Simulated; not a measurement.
# Be4Sr2Si8, PBE: a self-consistent calculation at fixed positions

Program: an electronic-structure code (development build), plane waves with its own PAW datasets. The cell is a known structure type with other elements put in, at an estimated volume. It was generated, and needn't be a real material.

## Input

Lengths are in Å, energies in eV and positions fractional. Keys for the starting density, mixing and convergence are left out.

```yaml
crystal:
  lattice:
    - [0.0, 5.777118, 0.0]
    - [8.195236, -2.888559, 0.0]
    - [0.393736, 0.0, -5.723997]
  atoms:
    - { symbol: Be, position: [0.1994, 0.5962, 0.1999] }
    - { symbol: Be, position: [0.6032, 0.4038, 0.3001] }
    - { symbol: Be, position: [0.8006, 0.4038, 0.8001] }
    - { symbol: Be, position: [0.3968, 0.5962, 0.6999] }
    - { symbol: Sr, position: [0.7786, 0.0, 0.75] }
    - { symbol: Sr, position: [0.2214, 0.0, 0.25] }
    - { symbol: Si, position: [0.21534, 0.8451, 0.77201] }
    - { symbol: Si, position: [0.37024, 0.1549, 0.72799] }
    - { symbol: Si, position: [0.78466, 0.1549, 0.22799] }
    - { symbol: Si, position: [0.62976, 0.8451, 0.27201] }
    - { symbol: Si, position: [0.82875, 0.69582, 0.01422] }
    - { symbol: Si, position: [0.13293, 0.30418, 0.48578] }
    - { symbol: Si, position: [0.17125, 0.30418, 0.98578] }
    - { symbol: Si, position: [0.86707, 0.69582, 0.51422] }
kpoints:
  mp_grid: { grid: [4, 3, 3], shift: [0.5, 0.0, 0.0] }
magnetization:
  spin_polarized: false
scf:
  occupations: { method: fermi_dirac, width: 0.0141 }
  lower_state_search: "off"
hamiltonian:
  pseudopotentials: { kind: paw }
  xc: pbe
basis:
  ecutwfc: 420
```

## Result

- Free energy: -12539.7803 eV per cell, -895.6986 eV per atom (its zero depends on the PAW datasets)
- Energy extrapolated to zero smearing: -12539.7790 eV per cell
- Valence electrons: 60
- k-points at the start of the run: 18
- Spin: not polarised

Electrons near each atom are the smooth valence density's integral over a sphere (radii in Å: Be 1.31, Sr 1.40, Si 1.40). The spheres may overlap, only waves up to 11 Å⁻¹ are summed, and the values aren't ionic charges.

| Atom | Electrons |
|---|---|
| Be 1 | 1.22 |
| Be 2 | 1.22 |
| Be 3 | 1.22 |
| Be 4 | 1.22 |
| Sr 5 | 8.20 |
| Sr 6 | 8.20 |
| Si 7 | 3.25 |
| Si 8 | 3.25 |
| Si 9 | 3.25 |
| Si 10 | 3.25 |
| Si 11 | 3.15 |
| Si 12 | 3.15 |
| Si 13 | 3.15 |
| Si 14 | 3.15 |

Long-wave Fourier components of the smooth valence density, as its integral over the cell times exp(-iG·r), in electrons:

| h k l | d, Å | Re | Im |
|---|---|---|---|
| 0 1 0 | 8.176 | 15.2 | 0.00 |
| 1 0 0 | 5.447 | 5.06 | 0.00 |
| 1 -1 0 | 5.447 | 5.06 | 0.00 |
| 0 2 0 | 4.088 | 4.72 | 0.00 |
| 1 0 1 | 3.992 | -5.79 | 0.00 |
| 1 -1 -1 | 3.992 | 5.80 | 0.00 |
| 1 1 0 | 3.965 | -3.04 | 0.00 |
| 1 -2 0 | 3.965 | -3.03 | 0.00 |
| 1 0 -1 | 3.902 | 6.38 | 0.00 |
| 1 -1 1 | 3.902 | -6.39 | 0.00 |
| 1 1 1 | 3.338 | -8.33 | 0.00 |
| 1 -2 -1 | 3.338 | 8.33 | 0.00 |
| 1 1 -1 | 3.186 | 8.56 | 0.00 |
| 1 -2 1 | 3.186 | -8.56 | 0.00 |

This state isn't known to be the ground state.
